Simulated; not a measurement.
# U4Co4, PBE +U: a self-consistent calculation at fixed positions

Program: an electronic-structure code (development build), plane waves with its own PAW datasets. The cell matches entry 2310270 of the Crystallography Open Database, at 1.016 times its volume per atom.

## Input

Lengths are in Å, energies in eV and positions fractional. Keys for the starting density, mixing and convergence are left out.

```yaml
crystal:
  lattice:
    - [-3.19448277, 3.19448277, 3.19448277]
    - [3.19448277, -3.19448277, 3.19448277]
    - [3.19448277, 3.19448277, -3.19448277]
  atoms:
    - { symbol: U, position: [0.0694, 0.0694, 0.0694], spin: 2.0 }
    - { symbol: U, position: [0.5, 0.0, 0.4306], spin: 2.0 }
    - { symbol: U, position: [0.4306, 0.5, 0.0], spin: 2.0 }
    - { symbol: U, position: [0.0, 0.4306, 0.5], spin: 2.0 }
    - { symbol: Co, position: [0.588, 0.588, 0.588], spin: 3.0 }
    - { symbol: Co, position: [0.5, 0.0, 0.912], spin: 3.0 }
    - { symbol: Co, position: [0.912, 0.5, 0.0], spin: 3.0 }
    - { symbol: Co, position: [0.0, 0.912, 0.5], spin: 3.0 }
kpoints:
  mp_grid: { grid: [4, 4, 4], shift: [0.5, 0.5, 0.5] }
magnetization:
  spin_polarized: true
scf:
  occupations: { method: fermi_dirac }
hamiltonian:
  pseudopotentials: { kind: paw }
  xc: pbe
  hubbard:
    projectors: all-electron-ortho-atomic
    sites:
      - { species: Co, l: d, u_eff: 6.19 }
      - { species: U, l: f, u_eff: 3.74 }
basis:
  ecutwfc: 420
```

## Result

- Free energy: -76840.1414 eV per cell, -9605.0177 eV per atom (its zero depends on the PAW datasets)
- Energy extrapolated to zero smearing: -76840.0653 eV per cell
- Valence electrons: 124
- k-points at the start of the run: 32 (the crystal's symmetry wasn't imposed)
- Spin: collinear
- Total spin moment of the cell: about 4.0 μB

Electrons near each atom are the smooth valence density's integral over a sphere (radii in Å: U 1.40, Co 1.39). The spheres may overlap, only waves up to 11 Å⁻¹ are summed, and the values aren't ionic charges. The spin moments are the program's own, from other spheres that don't overlap.

| Atom | Electrons | Spin moment, μB |
|---|---|---|
| U 1 | 11.44 | 2.28 |
| U 2 | 11.44 | 2.28 |
| U 3 | 11.44 | 2.28 |
| U 4 | 11.44 | 2.28 |
| Co 5 | 16.97 | -1.78 |
| Co 6 | 16.97 | -1.78 |
| Co 7 | 16.97 | -1.78 |
| Co 8 | 16.97 | -1.78 |

Long-wave Fourier components of the smooth valence density, as the integral over the cell of the density times exp(-iG·r), in electrons:

| h k l | d, Å | Re | Im |
|---|---|---|---|
| 0 0 1 | 4.518 | 0.00 | 7.77 |
| 0 1 0 | 4.518 | 0.00 | 7.77 |
| 0 1 -1 | 4.518 | 0.00 | -7.77 |
| 1 0 0 | 4.518 | 0.00 | 7.77 |
| 1 0 -1 | 4.518 | 0.00 | 7.77 |
| 1 -1 0 | 4.518 | 0.00 | -7.77 |
| 1 1 -1 | 3.195 | -22.2 | 0.00 |
| 1 -1 1 | 3.195 | -22.2 | 0.00 |
| 1 -1 -1 | 3.195 | -22.2 | 0.00 |
| 0 1 1 | 2.608 | -7.96 | -13.7 |
| 0 1 -2 | 2.608 | -7.96 | -13.7 |
| 1 0 1 | 2.608 | -7.96 | -13.7 |
| 1 0 -2 | 2.608 | 7.96 | 13.7 |
| 1 -2 0 | 2.608 | -7.96 | -13.7 |

This state isn't known to be the ground state. An open f shell has many self-consistent states, and a run often ends in a higher one.
